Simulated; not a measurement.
# DyCo5, PBE: a self-consistent calculation at fixed positions

Program: an electronic-structure code (development build), plane waves with its own PAW datasets. The cell is a known structure type with other elements put in, then strained and with its atoms displaced. It was generated, and needn't be a real material.

## Input

Lengths are in Å, energies in eV and positions fractional. Keys for the starting density, mixing and convergence are left out.

```yaml
crystal:
  lattice:
    - [2.391774, 4.319468, 0.009713]
    - [-2.494798, 4.378949, 0.018281]
    - [-0.007042, 0.013282, 4.101469]
  atoms:
    - { symbol: Dy, position: [0.009535, 0.988222, 0.998609] }
    - { symbol: Co, position: [0.507328, 0.505698, 0.488669] }
    - { symbol: Co, position: [0.499607, 0.999849, 0.524565] }
    - { symbol: Co, position: [0.000985, 0.526823, 0.484054] }
    - { symbol: Co, position: [0.32028, 0.327216, 0.00177] }
    - { symbol: Co, position: [0.662364, 0.668229, 0.00382] }
kpoints:
  mp_grid: { grid: [4, 4, 5], shift: [0.5, 0.5, 0.5] }
magnetization:
  spin_polarized: false
scf:
  occupations: { method: fermi_dirac }
  lower_state_search: "off"
hamiltonian:
  pseudopotentials: { kind: paw }
  xc: pbe
basis:
  ecutwfc: 420
```

## Result

- Free energy: -36231.8918 eV per cell, -6038.6486 eV per atom (its zero depends on the PAW datasets)
- Energy extrapolated to zero smearing: -36231.3190 eV per cell
- Valence electrons: 105
- k-points at the start of the run: 40
- Spin: not polarised

Electrons near each atom are the smooth valence density's integral over a sphere (radii in Å: Dy 1.40, Co 1.39). The spheres may overlap, only waves up to 11 Å⁻¹ are summed, and the values aren't ionic charges.

| Atom | Electrons |
|---|---|
| Dy 1 | 17.92 |
| Co 2 | 16.79 |
| Co 3 | 16.83 |
| Co 4 | 16.85 |
| Co 5 | 16.73 |
| Co 6 | 16.79 |

Long-wave Fourier components of the smooth valence density, as its integral over the cell times exp(-iG·r), in electrons:

| h k l | d, Å | Re | Im |
|---|---|---|---|
| 1 1 0 | 4.348 | -14.6 | 0.42 |
| 0 1 0 | 4.304 | -12.7 | 3.94 |
| 1 0 0 | 4.216 | -12.8 | -1.14 |
| 0 0 1 | 4.101 | 1.19 | -0.62 |
| 1 1 1 | 2.993 | 11.2 | -3.12 |
| 0 1 1 | 2.978 | 13.3 | 2.59 |
| 1 1 -1 | 2.974 | 11.2 | -0.61 |
| 0 1 -1 | 2.960 | 12.5 | -6.18 |
| 1 0 1 | 2.940 | 13.1 | -3.83 |
| 1 0 -1 | 2.940 | 12.7 | 0.09 |
| 1 2 0 | 2.520 | 21.5 | 0.32 |
| 2 1 0 | 2.467 | 21.9 | 5.76 |
| 1 -1 0 | 2.443 | 21.8 | -2.43 |
| 2 2 0 | 2.174 | 31.0 | -5.96 |

This state isn't known to be the ground state.
